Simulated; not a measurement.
# Cr4Sn2, r2SCAN: a self-consistent calculation at fixed positions

Program: an electronic-structure code (development build), plane waves with its own PAW datasets. The system is an isolated atom, molecule or cluster in a periodic box.

## Input

Lengths are in Å, energies in eV and positions fractional. Keys for the starting density, mixing and convergence are left out.

```yaml
crystal:
  lattice:
    - [13.475852, 0.0, 0.0]
    - [0.0, 13.475852, 0.0]
    - [0.0, 0.0, 13.475852]
  atoms:
    - { symbol: Cr, position: [0.5, 0.5, 0.5] }
    - { symbol: Sn, position: [0.5, 0.659862089, 0.605202947] }
    - { symbol: Sn, position: [0.5, 0.340137911, 0.605202947] }
    - { symbol: Cr, position: [0.340137911, 0.340137911, 0.5] }
    - { symbol: Cr, position: [0.340137911, 0.659862089, 0.5] }
    - { symbol: Cr, position: [0.659862089, 0.340137911, 0.5] }
kpoints:
  mp_grid: { grid: [1, 1, 1], shift: [0.0, 0.0, 0.0] }
magnetization:
  spin_polarized: false
scf:
  occupations: { method: gaussian, width: 0.0763 }
  lower_state_search: "off"
hamiltonian:
  pseudopotentials: { kind: paw }
  xc: r2scan
basis:
  ecutwfc: 500
```

## Result

- Free energy: -25581.2703 eV per cell, -4263.5451 eV per atom (its zero depends on the PAW datasets)
- Energy extrapolated to zero smearing: -25581.2703 eV per cell
- Valence electrons: 84
- k-points at the start of the run: 1
- Spin: not polarised

Electrons near each atom are the smooth valence density's integral over a sphere (radii in Å: Cr 1.40, Sn 1.40). The spheres may overlap, only waves up to 11 Å⁻¹ are summed, and the values aren't ionic charges.

| Atom | Electrons |
|---|---|
| Cr 1 | 12.93 |
| Sn 2 | 12.23 |
| Sn 3 | 12.33 |
| Cr 4 | 12.76 |
| Cr 5 | 12.78 |
| Cr 6 | 12.80 |

Long-wave Fourier components of the smooth valence density, as its integral over the cell times exp(-iG·r), in electrons:

| h k l | d, Å | Re | Im |
|---|---|---|---|
| 0 0 1 | 13.476 | -75.9 | 16.9 |
| 0 1 0 | 13.476 | -50.2 | -11.4 |
| 1 0 0 | 13.476 | -63.1 | -11.5 |
| 0 1 1 | 9.529 | 45.9 | 2.38 |
| 0 1 -1 | 9.529 | 45.9 | 19.8 |
| 1 0 1 | 9.529 | 55.7 | -5.05 |
| 1 0 -1 | 9.529 | 55.7 | 27.4 |
| 1 1 0 | 9.529 | 48.4 | 12.2 |
| 1 -1 0 | 9.529 | 29.7 | -0.02 |
| 1 1 1 | 7.780 | -44.2 | -3.46 |
| 1 1 -1 | 7.780 | -44.3 | -20.3 |
| 1 -1 1 | 7.780 | -26.0 | 8.41 |
| 1 -1 -1 | 7.780 | -26.0 | -8.36 |
| 0 0 2 | 6.738 | 56.6 | -24.2 |

This state isn't known to be the ground state.
